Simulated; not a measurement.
# Se10K2Sn4, a composed functional: a self-consistent calculation at fixed positions

Program: an electronic-structure code (development build), plane waves with its own PAW datasets. The cell is a known structure type with other elements put in, then strained and with its atoms displaced. It was generated, and needn't be a real material.

## Input

Lengths are in Å, energies in eV and positions fractional. Keys for the starting density, mixing and convergence are left out.

```yaml
crystal:
  lattice:
    - [0.004999, 7.697596, 0.001866]
    - [7.706317, 0.004999, -0.001202]
    - [3.856741, 3.849617, -6.929169]
  atoms:
    - { symbol: Se, position: [0.50387, 0.4904, 0.007791] }
    - { symbol: Se, position: [0.995549, 0.990239, 0.007819] }
    - { symbol: K, position: [0.763946, 0.765567, 0.49388] }
    - { symbol: K, position: [0.267748, 0.258367, 0.485682] }
    - { symbol: Sn, position: [0.823929, 0.317404, 0.9966] }
    - { symbol: Sn, position: [0.320311, 0.193365, 0.991217] }
    - { symbol: Sn, position: [0.175373, 0.685432, 0.010904] }
    - { symbol: Sn, position: [0.671229, 0.813489, 0.015604] }
    - { symbol: Se, position: [0.793102, 0.28529, 0.746276] }
    - { symbol: Se, position: [0.307029, 0.473731, 0.730501] }
    - { symbol: Se, position: [0.481101, 0.9691, 0.740778] }
    - { symbol: Se, position: [0.971638, 0.797427, 0.74388] }
    - { symbol: Se, position: [0.716904, 0.531193, 0.253226] }
    - { symbol: Se, position: [0.202307, 0.720281, 0.265357] }
    - { symbol: Se, position: [0.01824, 0.206092, 0.261638] }
    - { symbol: Se, position: [0.535837, 0.034517, 0.261639] }
kpoints:
  mp_grid: { grid: [3, 3, 3], shift: [0.5, 0.5, 0.0] }
magnetization:
  spin_polarized: false
scf:
  occupations: { method: fermi_dirac }
  lower_state_search: "off"
hamiltonian:
  pseudopotentials: { kind: paw }
  xc: { exchange: { b88: 0.8, pbe: 0.2 }, correlation: pbe }
basis:
  ecutwfc: 420
```

## Result

- Free energy: -82024.5592 eV per cell, -5126.5350 eV per atom (its zero depends on the PAW datasets)
- Energy extrapolated to zero smearing: -82024.2939 eV per cell
- Valence electrons: 234
- k-points at the start of the run: 14
- Spin: not polarised

Electrons near each atom are the smooth valence density's integral over a sphere (radii in Å: Se 1.40, K 1.40, Sn 1.40). The spheres may overlap, only waves up to 11 Å⁻¹ are summed, and the values aren't ionic charges.

| Atom | Electrons |
|---|---|
| Se 1 | 15.00 |
| Se 2 | 15.03 |
| K 3 | 7.88 |
| K 4 | 7.86 |
| Sn 5 | 12.27 |
| Sn 6 | 12.24 |
| Sn 7 | 12.22 |
| Sn 8 | 12.24 |
| Se 9 | 14.97 |
| Se 10 | 14.98 |
| Se 11 | 14.90 |
| Se 12 | 14.90 |
| Se 13 | 15.00 |
| Se 14 | 14.97 |
| Se 15 | 14.92 |
| Se 16 | 14.95 |

Long-wave Fourier components of the smooth valence density, as its integral over the cell times exp(-iG·r), in electrons:

| h k l | d, Å | Re | Im |
|---|---|---|---|
| 0 0 1 | 6.929 | 55.4 | -3.52 |
| 0 1 1 | 6.736 | 1.02 | -0.53 |
| 0 1 0 | 6.734 | 1.72 | 0.03 |
| 1 0 0 | 6.731 | 0.00 | 3.71 |
| 1 0 1 | 6.728 | 1.58 | -0.06 |
| 1 1 1 | 5.450 | 2.55 | -1.63 |
| 1 -1 0 | 5.443 | 3.09 | -1.48 |
| 1 1 0 | 4.284 | 11.0 | 5.06 |
| 1 1 2 | 4.283 | 5.75 | -0.29 |
| 1 -1 -1 | 4.281 | 9.42 | -2.76 |
| 1 -1 1 | 4.279 | 6.31 | -1.90 |
| 0 1 2 | 3.963 | 2.33 | 2.50 |
| 1 0 -1 | 3.962 | -0.30 | 4.75 |
| 0 1 -1 | 3.962 | -2.68 | -0.24 |

This state isn't known to be the ground state.
